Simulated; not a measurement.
# Rb2MoNaF6, PBE: a self-consistent calculation at fixed positions

Program: an electronic-structure code (development build), plane waves with its own PAW datasets. The cell is strained, with displaced atoms. It was generated, and needn't be a real material.

## Input

Lengths are in Å, energies in eV and positions fractional. Keys for the starting density, mixing and convergence are left out.

```yaml
crystal:
  lattice:
    - [-0.119007, 4.583292, 4.305075]
    - [4.519149, -0.161457, 4.347525]
    - [4.273222, 4.379814, 0.084471]
  atoms:
    - { symbol: Rb, position: [0.222601, 0.276413, 0.248485] }
    - { symbol: Rb, position: [0.763606, 0.746227, 0.751522] }
    - { symbol: Mo, position: [0.001607, 0.017633, 0.984888] }
    - { symbol: Na, position: [0.491744, 0.498768, 0.512511] }
    - { symbol: F, position: [0.7431, 0.247326, 0.228638] }
    - { symbol: F, position: [0.232251, 0.768307, 0.249213] }
    - { symbol: F, position: [0.236509, 0.74766, 0.786893] }
    - { symbol: F, position: [0.758831, 0.249025, 0.760026] }
    - { symbol: F, position: [0.24352, 0.242053, 0.767567] }
    - { symbol: F, position: [0.760355, 0.783221, 0.241944] }
kpoints:
  mp_grid: { grid: [4, 4, 4], shift: [0.5, 0.5, 0.5] }
magnetization:
  spin_polarized: false
scf:
  occupations: { method: fermi_dirac }
  lower_state_search: "off"
hamiltonian:
  pseudopotentials: { kind: paw }
  xc: pbe
basis:
  ecutwfc: 420
```

## Result

- Free energy: -17835.4325 eV per cell, -1783.5432 eV per atom (its zero depends on the PAW datasets)
- Energy extrapolated to zero smearing: -17835.2369 eV per cell
- Valence electrons: 83
- k-points at the start of the run: 32
- Spin: not polarised

Electrons near each atom are the smooth valence density's integral over a sphere (radii in Å: Rb 1.40, Mo 1.40, Na 1.40, F 0.96). The spheres may overlap, only waves up to 11 Å⁻¹ are summed, and the values aren't ionic charges.

| Atom | Electrons |
|---|---|
| Rb 1 | 7.45 |
| Rb 2 | 7.45 |
| Mo 3 | 12.59 |
| Na 4 | 8.38 |
| F 5 | 6.69 |
| F 6 | 6.67 |
| F 7 | 6.69 |
| F 8 | 6.69 |
| F 9 | 6.72 |
| F 10 | 6.71 |

Long-wave Fourier components of the smooth valence density, as its integral over the cell times exp(-iG·r), in electrons:

| h k l | d, Å | Re | Im |
|---|---|---|---|
| 0 1 0 | 5.280 | 4.38 | -1.33 |
| 1 0 0 | 5.209 | 6.93 | -0.41 |
| 1 1 1 | 5.044 | 6.66 | -0.26 |
| 0 0 1 | 4.912 | 6.89 | 1.42 |
| 1 0 1 | 4.551 | 18.4 | -0.18 |
| 0 1 1 | 4.443 | 18.5 | -1.88 |
| 1 1 0 | 4.282 | 18.6 | 1.38 |
| 1 -1 0 | 3.316 | 12.8 | 1.47 |
| 2 1 1 | 3.136 | 12.3 | 2.94 |
| 1 2 1 | 3.130 | 12.8 | -1.60 |
| 0 1 -1 | 3.101 | 11.9 | -0.10 |
| 1 1 2 | 3.058 | 12.3 | -0.91 |
| 1 0 -1 | 3.039 | 12.0 | -0.37 |
| 2 0 1 | 2.786 | -4.70 | 0.02 |

This state isn't known to be the ground state.
